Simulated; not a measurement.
# NCu3, LDA +U with spin-orbit coupling: a self-consistent calculation at fixed positions

Program: an electronic-structure code (development build), plane waves with its own PAW datasets. The cell is strained, with displaced atoms. It was generated, and needn't be a real material.

## Input

Lengths are in Å, energies in eV and positions fractional. Keys for the starting density, mixing and convergence are left out.

```yaml
crystal:
  lattice:
    - [3.791438, -0.039005, 0.000752]
    - [-0.039005, 3.870196, 0.016797]
    - [0.000752, 0.016797, 3.844719]
  atoms:
    - { symbol: "N", position: [0.981036, 0.981837, 0.98431] }
    - { symbol: Cu, position: [0.502895, 0.990676, 0.049399], spin: 1, spin_axis: [0.0002, 0.00437, 0.99999] }
    - { symbol: Cu, position: [0.992744, 0.473076, 0.020665], spin: 1, spin_axis: [0.0002, 0.00437, 0.99999] }
    - { symbol: Cu, position: [0.984297, 0.968618, 0.465021], spin: 1, spin_axis: [0.0002, 0.00437, 0.99999] }
kpoints:
  mp_grid: { grid: [5, 5, 5], shift: [0.0, 0.5, 0.5] }
magnetization:
  noncollinear: true
  spin_orbit: true
scf:
  occupations: { method: fermi_dirac }
hamiltonian:
  pseudopotentials: { kind: paw_fr }
  xc: lda
  hubbard:
    projectors: all-electron-ortho-atomic
    sites: [{ species: Cu, l: d, u_eff: 2.73 }]
basis:
  ecutwfc: 420
```

## Result

- Free energy: -20039.5194 eV per cell, -5009.8798 eV per atom (its zero depends on the PAW datasets)
- Energy extrapolated to zero smearing: -20039.5189 eV per cell
- Valence electrons: 62
- k-points at the start of the run: 125
- Spin: spinor wavefunctions, with every site's spin moment under 0.01 μB

Electrons near each atom are the smooth valence density's integral over a sphere (radii in Å: N 1.02, Cu 1.40). The spheres may overlap, only waves up to 11 Å⁻¹ are summed, and the values aren't ionic charges.

| Atom | Electrons |
|---|---|
| N 1 | 5.04 |
| Cu 2 | 19.09 |
| Cu 3 | 18.93 |
| Cu 4 | 19.02 |

Eigenvalues of the Hubbard occupation matrices (spin and orbital together):

- Cu 2 3d: 0.90 0.90 0.99 0.99 0.99 0.99 0.99 0.99 1.00 1.00
- Cu 3 3d: 0.90 0.90 0.99 0.99 0.99 0.99 0.99 0.99 1.00 1.00
- Cu 4 3d: 0.90 0.90 0.99 0.99 0.99 0.99 0.99 0.99 1.00 1.00

Long-wave Fourier components of the smooth valence density, as its integral over the cell times exp(-iG·r), in electrons:

| h k l | d, Å | Re | Im |
|---|---|---|---|
| 0 1 0 | 3.869 | 19.8 | 1.82 |
| 0 0 1 | 3.845 | 19.3 | -10.1 |
| 1 0 0 | 3.791 | 19.6 | 3.05 |
| 0 1 1 | 2.739 | -10.2 | -9.02 |
| 1 -1 0 | 2.736 | -10.8 | 1.44 |
| 0 1 -1 | 2.716 | -11.1 | 1.27 |
| 1 0 1 | 2.700 | -9.46 | -0.36 |
| 1 0 -1 | 2.699 | -10.3 | 0.17 |
| 1 1 0 | 2.681 | -11.1 | 1.23 |
| 1 -1 -1 | 2.235 | -33.7 | 0.70 |
| 1 -1 1 | 2.223 | -33.2 | 6.52 |
| 1 1 1 | 2.206 | -32.4 | -3.03 |
| 1 1 -1 | 2.192 | -32.8 | -8.94 |
| 0 2 0 | 1.935 | 33.6 | 9.69 |

This state isn't known to be the ground state.
